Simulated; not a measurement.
# Ag2Fe2S3, PBE with spin-orbit coupling: a self-consistent calculation at fixed positions

Program: an electronic-structure code (development build), plane waves with its own PAW datasets. The cell is a crystal's, with a point defect. It was generated, and needn't be a real material.

## Input

Lengths are in Å, energies in eV and positions fractional. Keys for the starting density, mixing and convergence are left out.

```yaml
crystal:
  lattice:
    - [-0.003067, 5.363295, -0.017119]
    - [5.375481, -0.003067, -0.009395]
    - [2.695579, 2.697191, -5.38522]
  atoms:
    - { symbol: Ag, position: [0.96935, 0.000937, 0.975678] }
    - { symbol: Ag, position: [0.715563, 0.224552, 0.516286] }
    - { symbol: Fe, position: [0.512175, 0.510247, 0.011081] }
    - { symbol: Fe, position: [0.259427, 0.711249, 0.52505] }
    - { symbol: S, position: [0.589473, 0.096788, 0.289942] }
    - { symbol: S, position: [0.90832, 0.837746, 0.743705] }
    - { symbol: S, position: [0.143707, 0.639849, 0.272753] }
kpoints:
  mp_grid: { grid: [4, 4, 4], shift: [0.5, 0.5, 0.5] }
magnetization:
  noncollinear: true
  spin_orbit: true
scf:
  occupations: { method: fermi_dirac }
hamiltonian:
  pseudopotentials: { kind: paw_fr }
  xc: pbe
total_charge: 1
basis:
  ecutwfc: 420
```

## Result

- Free energy: -26858.2990 eV per cell, -3836.8999 eV per atom (its zero depends on the PAW datasets)
- Energy extrapolated to zero smearing: -26858.1538 eV per cell
- Valence electrons: 87
- k-points at the start of the run: 32
- Spin: spinor wavefunctions, with every site's spin moment under 0.01 μB

Electrons near each atom are the smooth valence density's integral over a sphere (radii in Å: Ag 1.40, Fe 1.40, S 1.32). The spheres may overlap, only waves up to 11 Å⁻¹ are summed, and the values aren't ionic charges.

| Atom | Electrons |
|---|---|
| Ag 1 | 18.10 |
| Ag 2 | 18.06 |
| Fe 3 | 15.28 |
| Fe 4 | 15.71 |
| S 5 | 5.46 |
| S 6 | 5.57 |
| S 7 | 5.28 |

Long-wave Fourier components of the smooth valence density, as its integral over the cell times exp(-iG·r), in electrons:

| h k l | d, Å | Re | Im |
|---|---|---|---|
| 0 0 1 | 5.372 | -1.98 | 0.89 |
| 0 1 1 | 4.814 | -1.00 | 7.99 |
| 1 0 1 | 4.811 | 2.99 | 9.43 |
| 0 1 0 | 4.801 | 4.55 | 3.02 |
| 1 0 0 | 4.786 | 0.38 | 7.19 |
| 1 -1 0 | 3.799 | -3.61 | 3.96 |
| 1 1 1 | 3.795 | 2.71 | -3.12 |
| 1 1 2 | 3.110 | 45.4 | -4.20 |
| 1 -1 1 | 3.105 | 49.0 | 5.70 |
| 1 -1 -1 | 3.099 | 48.4 | -6.06 |
| 1 1 0 | 3.089 | 46.7 | 15.4 |
| 1 0 2 | 2.987 | -5.97 | 9.11 |
| 0 1 2 | 2.985 | -0.09 | 2.53 |
| 0 1 -1 | 2.976 | 3.42 | -1.27 |

A later search on this cell and these settings reached a state 246 meV per atom lower, so the state above isn't the ground state.
